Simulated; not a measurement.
# Ga2Te4Zn2, PBE: a self-consistent calculation at fixed positions

Program: an electronic-structure code (development build), plane waves with its own PAW datasets. The cell is a known structure type with other elements put in, then strained and with its atoms displaced. It was generated, and needn't be a real material.

## Input

Lengths are in Å, energies in eV and positions fractional. Keys for the starting density, mixing and convergence are left out.

```yaml
crystal:
  lattice:
    - [0.037859, 0.03326, 6.600127]
    - [4.182371, -4.140412, 3.302887]
    - [4.024829, 4.020729, -3.256403]
  atoms:
    - { symbol: Ga, position: [0.743147, 0.498797, 0.498416] }
    - { symbol: Ga, position: [0.259422, 0.490872, 0.507713] }
    - { symbol: Te, position: [0.673984, 0.495278, 0.843708] }
    - { symbol: Te, position: [0.182664, 0.148815, 0.505774] }
    - { symbol: Te, position: [0.32096, 0.499898, 0.147918] }
    - { symbol: Te, position: [0.818254, 0.849757, 0.514096] }
    - { symbol: Zn, position: [0.265182, 0.990952, 0.002405] }
    - { symbol: Zn, position: [0.749275, 0.002824, 0.005243] }
kpoints:
  mp_grid: { grid: [4, 3, 3], shift: [0.0, 0.0, 0.5] }
magnetization:
  spin_polarized: false
scf:
  occupations: { method: fermi_dirac, width: 0.0142 }
  lower_state_search: "off"
hamiltonian:
  pseudopotentials: { kind: paw }
  xc: pbe
basis:
  ecutwfc: 420
```

## Result

- Free energy: -42123.9896 eV per cell, -5265.4987 eV per atom (its zero depends on the PAW datasets)
- Energy extrapolated to zero smearing: -42123.9884 eV per cell
- Valence electrons: 114
- k-points at the start of the run: 19
- Spin: not polarised

Electrons near each atom are the smooth valence density's integral over a sphere (radii in Å: Ga 1.40, Te 1.40, Zn 1.40). The spheres may overlap, only waves up to 11 Å⁻¹ are summed, and the values aren't ionic charges.

| Atom | Electrons |
|---|---|
| Ga 1 | 12.15 |
| Ga 2 | 12.13 |
| Te 3 | 14.14 |
| Te 4 | 14.10 |
| Te 5 | 14.11 |
| Te 6 | 14.07 |
| Zn 7 | 10.78 |
| Zn 8 | 10.78 |

Long-wave Fourier components of the smooth valence density, as its integral over the cell times exp(-iG·r), in electrons:

| h k l | d, Å | Re | Im |
|---|---|---|---|
| 0 1 0 | 5.883 | -12.9 | -0.67 |
| 0 0 1 | 5.714 | -13.0 | 2.02 |
| 1 1 0 | 5.172 | -0.52 | 0.37 |
| 1 0 0 | 5.165 | -3.04 | -0.15 |
| 1 1 -1 | 5.114 | 0.95 | 0.80 |
| 1 0 -1 | 5.113 | 1.50 | -0.70 |
| 0 1 1 | 4.102 | 12.7 | 0.46 |
| 0 1 -1 | 4.096 | 13.0 | 1.18 |
| 2 1 -1 | 3.300 | 4.00 | 1.81 |
| 1 2 0 | 3.243 | -28.9 | -0.55 |
| 1 -1 0 | 3.238 | 28.2 | -0.10 |
| 1 2 -1 | 3.227 | 28.5 | 1.51 |
| 1 -1 -1 | 3.227 | -31.7 | -0.74 |
| 1 1 1 | 3.198 | 27.8 | 0.56 |

This state isn't known to be the ground state.
